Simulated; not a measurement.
# Ni2Si2Ho, PBEsol +U: a self-consistent calculation at fixed positions

Program: an electronic-structure code (development build), plane waves with its own PAW datasets. The cell is a known structure type with other elements put in, at an estimated volume. It was generated, and needn't be a real material.

## Input

Lengths are in Å, energies in eV and positions fractional. Keys for the starting density, mixing and convergence are left out.

```yaml
crystal:
  lattice:
    - [0.0, 3.903436, 0.0]
    - [3.903436, 0.0, 0.0]
    - [1.951718, 1.951718, -4.65081]
  atoms:
    - { symbol: Ni, position: [0.75, 0.25, 0.5] }
    - { symbol: Ni, position: [0.25, 0.75, 0.5] }
    - { symbol: Si, position: [0.41, 0.41, 0.18] }
    - { symbol: Si, position: [0.59, 0.59, 0.82] }
    - { symbol: Ho, position: [0.0, 0.0, 0.0] }
kpoints:
  mp_grid: { grid: [5, 5, 4], shift: [0.0, 0.0, 0.5] }
magnetization:
  spin_polarized: false
scf:
  occupations: { method: gaussian, width: 0.034 }
hamiltonian:
  pseudopotentials: { kind: paw }
  xc: pbesol
  hubbard:
    projectors: all-electron-ortho-atomic
    sites: [{ species: Ho, l: f, u_eff: 2.65 }]
basis:
  ecutwfc: 420
```

## Result

- Free energy: -24055.3529 eV per cell, -4811.0706 eV per atom (its zero depends on the PAW datasets)
- Energy extrapolated to zero smearing: -24055.3501 eV per cell
- Valence electrons: 65
- k-points at the start of the run: 50 (the crystal's symmetry wasn't imposed)
- Spin: not polarised

Electrons near each atom are the smooth valence density's integral over a sphere (radii in Å: Ni 1.38, Si 1.40, Ho 1.40). The spheres may overlap, only waves up to 11 Å⁻¹ are summed, and the values aren't ionic charges.

| Atom | Electrons |
|---|---|
| Ni 1 | 17.79 |
| Ni 2 | 17.79 |
| Si 3 | 4.42 |
| Si 4 | 4.42 |
| Ho 5 | 19.15 |

Eigenvalues of the Hubbard occupation matrices (for one spin):

- Ho 5 4f: 0.04 0.29 0.98 0.99 0.99 1.00 1.00

Long-wave Fourier components of the smooth valence density, as its integral over the cell times exp(-iG·r), in electrons:

| h k l | d, Å | Re | Im |
|---|---|---|---|
| 0 0 1 | 4.651 | -12.5 | 0.00 |
| 0 1 0 | 3.599 | 12.3 | 0.00 |
| 0 1 1 | 3.599 | 12.3 | 0.00 |
| 1 0 0 | 3.599 | 12.3 | 0.00 |
| 1 0 1 | 3.599 | 12.3 | 0.00 |
| 1 1 1 | 2.760 | -11.6 | 0.00 |
| 1 -1 0 | 2.760 | -11.6 | 0.00 |
| 0 1 2 | 2.428 | 11.4 | 0.00 |
| 0 1 -1 | 2.428 | 11.4 | 0.00 |
| 1 0 2 | 2.428 | 11.4 | 0.00 |
| 1 0 -1 | 2.428 | 11.4 | 0.00 |
| 1 1 0 | 2.374 | 35.5 | 0.00 |
| 1 1 2 | 2.374 | 35.5 | 0.00 |
| 1 -1 1 | 2.374 | 35.5 | 0.00 |

This state isn't known to be the ground state.
